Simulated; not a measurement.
# In2Ni3S6PbGeLi2, PBE: a self-consistent calculation at fixed positions

Program: an electronic-structure code (development build), plane waves with its own PAW datasets. The cell is a stack of two films. It was generated, and needn't be a real material.

## Input

Lengths are in Å, energies in eV and positions fractional. Keys for the starting density, mixing and convergence are left out.

```yaml
crystal:
  lattice:
    - [5.593895, 0.021465, -0.050596]
    - [-2.52304, 5.082501, 0.004378]
    - [-0.085923, -0.03485, 9.576912]
  atoms:
    - { symbol: In, position: [0.973872, 0.294007, 0.158368] }
    - { symbol: Ni, position: [0.442765, 0.77257, 0.155457], spin: 2.0 }
    - { symbol: Ni, position: [0.773724, 0.938072, 0.353429], spin: 2.0 }
    - { symbol: Ni, position: [0.952367, 0.789623, 0.151274], spin: 2.0 }
    - { symbol: S, position: [0.320977, 0.036466, 0.045794] }
    - { symbol: S, position: [0.586787, 0.553776, 0.263033] }
    - { symbol: In, position: [0.289498, 0.962816, 0.354234] }
    - { symbol: Pb, position: [0.028713, 0.330017, 0.781506] }
    - { symbol: Ge, position: [0.702071, 0.6149, 0.490244] }
    - { symbol: S, position: [0.686072, 0.240657, 0.460661] }
    - { symbol: S, position: [0.341224, 0.604727, 0.5052] }
    - { symbol: S, position: [0.938727, 0.833251, 0.694502] }
    - { symbol: S, position: [0.468614, 0.240935, 0.866211] }
    - { symbol: Li, position: [0.355306, 0.970706, 0.626387] }
    - { symbol: Li, position: [0.648426, 0.691132, 0.920617] }
kpoints:
  mp_grid: { grid: [4, 4, 2], shift: [0.0, 0.0, 0.5] }
magnetization:
  spin_polarized: true
scf:
  occupations: { method: fermi_dirac }
hamiltonian:
  pseudopotentials: { kind: paw }
  xc: pbe
basis:
  ecutwfc: 420
```

## Result

- Free energy: -50738.9420 eV per cell, -3382.5961 eV per atom (its zero depends on the PAW datasets)
- Energy extrapolated to zero smearing: -50738.8440 eV per cell
- Valence electrons: 150
- k-points at the start of the run: 16
- Spin: collinear, with every site's spin moment under 0.01 μB

Electrons near each atom are the smooth valence density's integral over a sphere (radii in Å: In 1.40, Ni 1.38, S 1.32, Pb 1.40, Ge 1.40, Li 1.40). The spheres may overlap, only waves up to 11 Å⁻¹ are summed, and the values aren't ionic charges.

| Atom | Electrons |
|---|---|
| In 1 | 11.37 |
| Ni 2 | 18.15 |
| Ni 3 | 18.28 |
| Ni 4 | 17.92 |
| S 5 | 5.68 |
| S 6 | 5.91 |
| In 7 | 11.74 |
| Pb 8 | 11.87 |
| Ge 9 | 14.04 |
| S 10 | 5.73 |
| S 11 | 5.65 |
| S 12 | 5.35 |
| S 13 | 5.47 |
| Li 14 | 3.12 |
| Li 15 | 2.69 |

Long-wave Fourier components of the smooth valence density, as its integral over the cell times exp(-iG·r), in electrons:

| h k l | d, Å | Re | Im |
|---|---|---|---|
| 0 0 1 | 9.576 | -5.98 | -46.1 |
| 0 1 0 | 5.092 | 15.2 | 29.5 |
| 1 0 0 | 5.019 | 4.57 | 15.6 |
| 0 0 2 | 4.788 | -15.3 | -7.41 |
| 1 -1 0 | 4.782 | 9.94 | 7.94 |
| 0 1 -1 | 4.509 | -32.2 | 16.3 |
| 0 1 1 | 4.482 | 30.8 | -24.2 |
| 1 0 -1 | 4.481 | -0.07 | -21.8 |
| 1 0 1 | 4.411 | 18.7 | -11.3 |
| 1 -1 -1 | 4.298 | -14.8 | 5.70 |
| 1 -1 1 | 4.258 | -3.04 | -0.19 |
| 0 1 -2 | 3.501 | -28.3 | -8.00 |
| 1 0 -2 | 3.498 | -6.76 | 15.6 |
| 0 1 2 | 3.476 | 9.82 | 11.4 |

This state isn't known to be the ground state.
